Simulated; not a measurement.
# Ag3BeO4, r2SCAN: a self-consistent calculation at fixed positions

Program: an electronic-structure code (development build), plane waves with its own PAW datasets. The cell is a known structure type with other elements put in, then strained and with its atoms displaced. It was generated, and needn't be a real material.

## Input

Lengths are in Å, energies in eV and positions fractional. Keys for the starting density, mixing and convergence are left out.

```yaml
crystal:
  lattice:
    - [-0.006135, 4.750824, 0.006717]
    - [4.7539, -0.006135, -0.002637]
    - [2.376458, 2.365784, -4.638395]
  atoms:
    - { symbol: Ag, position: [0.500576, 0.492525, 0.995763] }
    - { symbol: Be, position: [0.002925, 0.009924, 0.0089] }
    - { symbol: Ag, position: [0.242835, 0.750991, 0.50845] }
    - { symbol: Ag, position: [0.752105, 0.247201, 0.491119] }
    - { symbol: O, position: [0.087127, 0.691094, 0.211558] }
    - { symbol: O, position: [0.296509, 0.30475, 0.804197] }
    - { symbol: O, position: [0.703091, 0.101626, 0.197183] }
    - { symbol: O, position: [0.911373, 0.911894, 0.792473] }
kpoints:
  mp_grid: { grid: [4, 4, 4], shift: [0.0, 0.5, 0.5] }
magnetization:
  spin_polarized: false
scf:
  occupations: { method: methfessel_paxton, width: 0.0187 }
  lower_state_search: "off"
hamiltonian:
  pseudopotentials: { kind: paw }
  xc: r2scan
basis:
  ecutwfc: 500
```

## Result

- Free energy: -25173.5439 eV per cell, -3146.6930 eV per atom (its zero depends on the PAW datasets)
- Energy extrapolated to zero smearing: -25173.5439 eV per cell
- Valence electrons: 83
- k-points at the start of the run: 32
- Spin: not polarised

Electrons near each atom are the smooth valence density's integral over a sphere (radii in Å: Ag 1.40, Be 1.31, O 0.95). The spheres may overlap, only waves up to 11 Å⁻¹ are summed, and the values aren't ionic charges.

| Atom | Electrons |
|---|---|
| Ag 1 | 17.95 |
| Be 2 | 4.54 |
| Ag 3 | 18.00 |
| Ag 4 | 18.01 |
| O 5 | 5.61 |
| O 6 | 5.64 |
| O 7 | 5.65 |
| O 8 | 5.59 |

Long-wave Fourier components of the smooth valence density, as its integral over the cell times exp(-iG·r), in electrons:

| h k l | d, Å | Re | Im |
|---|---|---|---|
| 0 0 1 | 4.640 | -8.30 | 0.27 |
| 1 0 0 | 4.234 | -7.39 | 0.08 |
| 0 1 1 | 4.233 | -10.8 | -1.52 |
| 0 1 0 | 4.229 | -8.78 | -1.19 |
| 1 0 1 | 4.224 | -8.00 | -0.41 |
| 1 -1 0 | 3.365 | -11.0 | -0.72 |
| 1 1 1 | 3.356 | -10.9 | 0.98 |
| 1 -1 -1 | 2.728 | 36.3 | -14.7 |
| 1 1 0 | 2.721 | 36.1 | 15.2 |
| 1 -1 1 | 2.720 | 35.8 | 14.6 |
| 1 1 2 | 2.718 | 35.4 | -12.6 |
| 1 0 -1 | 2.596 | -15.0 | 0.40 |
| 0 1 2 | 2.594 | -9.66 | -1.88 |
| 0 1 -1 | 2.592 | -11.6 | -1.17 |

This state isn't known to be the ground state.
